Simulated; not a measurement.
# CaF6Pd, a composed functional: a self-consistent calculation at fixed positions

Program: an electronic-structure code (development build), plane waves with its own PAW datasets. The cell is disordered. It was generated, and needn't be a real material.

## Input

Lengths are in Å, energies in eV and positions fractional. Keys for the starting density, mixing and convergence are left out.

```yaml
crystal:
  lattice:
    - [4.618828, 0.143809, -0.495706]
    - [0.432632, 5.141271, -0.429094]
    - [0.031654, 0.577841, 5.007297]
  atoms:
    - { symbol: Ca, position: [0.383059, 0.61179, 0.000788] }
    - { symbol: F, position: [0.513892, 0.323904, 0.550546] }
    - { symbol: F, position: [0.791885, 0.064933, 0.418521] }
    - { symbol: F, position: [0.794381, 0.693353, 0.423393] }
    - { symbol: F, position: [0.098984, 0.412018, 0.519104] }
    - { symbol: F, position: [0.387281, 0.120488, 0.256031] }
    - { symbol: F, position: [0.179276, 0.878488, 0.436345] }
    - { symbol: Pd, position: [0.922264, 0.15352, 0.903547] }
kpoints:
  mp_grid: { grid: [4, 4, 4], shift: [0.0, 0.0, 0.0] }
magnetization:
  spin_polarized: false
scf:
  occupations: { method: cold, width: 0.011 }
  lower_state_search: "off"
hamiltonian:
  pseudopotentials: { kind: paw }
  xc: { exchange: r2scan, correlation: pbesol }
basis:
  ecutwfc: 500
```

## Result

- Free energy: -13672.2872 eV per cell, -1709.0359 eV per atom (its zero depends on the PAW datasets)
- Energy extrapolated to zero smearing: -13672.2872 eV per cell
- Valence electrons: 70
- k-points at the start of the run: 36
- Spin: not polarised

Electrons near each atom are the smooth valence density's integral over a sphere (radii in Å: Ca 1.40, F 0.96, Pd 1.40). The spheres may overlap, only waves up to 11 Å⁻¹ are summed, and the values aren't ionic charges.

| Atom | Electrons |
|---|---|
| Ca 1 | 8.09 |
| F 2 | 6.57 |
| F 3 | 6.49 |
| F 4 | 6.54 |
| F 5 | 6.51 |
| F 6 | 6.58 |
| F 7 | 6.55 |
| Pd 8 | 16.78 |

Long-wave Fourier components of the smooth valence density, as its integral over the cell times exp(-iG·r), in electrons:

| h k l | d, Å | Re | Im |
|---|---|---|---|
| 0 1 0 | 5.133 | 7.55 | -13.3 |
| 0 0 1 | 5.012 | -10.3 | -3.78 |
| 1 0 0 | 4.589 | 7.72 | 1.18 |
| 0 1 1 | 3.668 | 9.26 | -8.24 |
| 1 1 0 | 3.659 | 12.7 | 1.81 |
| 1 0 -1 | 3.569 | 4.59 | -8.45 |
| 0 1 -1 | 3.509 | -5.13 | 1.35 |
| 1 0 1 | 3.226 | -2.87 | 5.87 |
| 1 -1 0 | 3.225 | 3.51 | 9.08 |
| 1 1 -1 | 3.026 | 11.3 | -21.0 |
| 1 1 1 | 2.889 | 16.5 | 0.05 |
| 1 -1 -1 | 2.843 | 11.8 | 16.5 |
| 1 -1 1 | 2.598 | -10.3 | 16.7 |
| 0 2 0 | 2.567 | -3.42 | -12.7 |

This state isn't known to be the ground state.
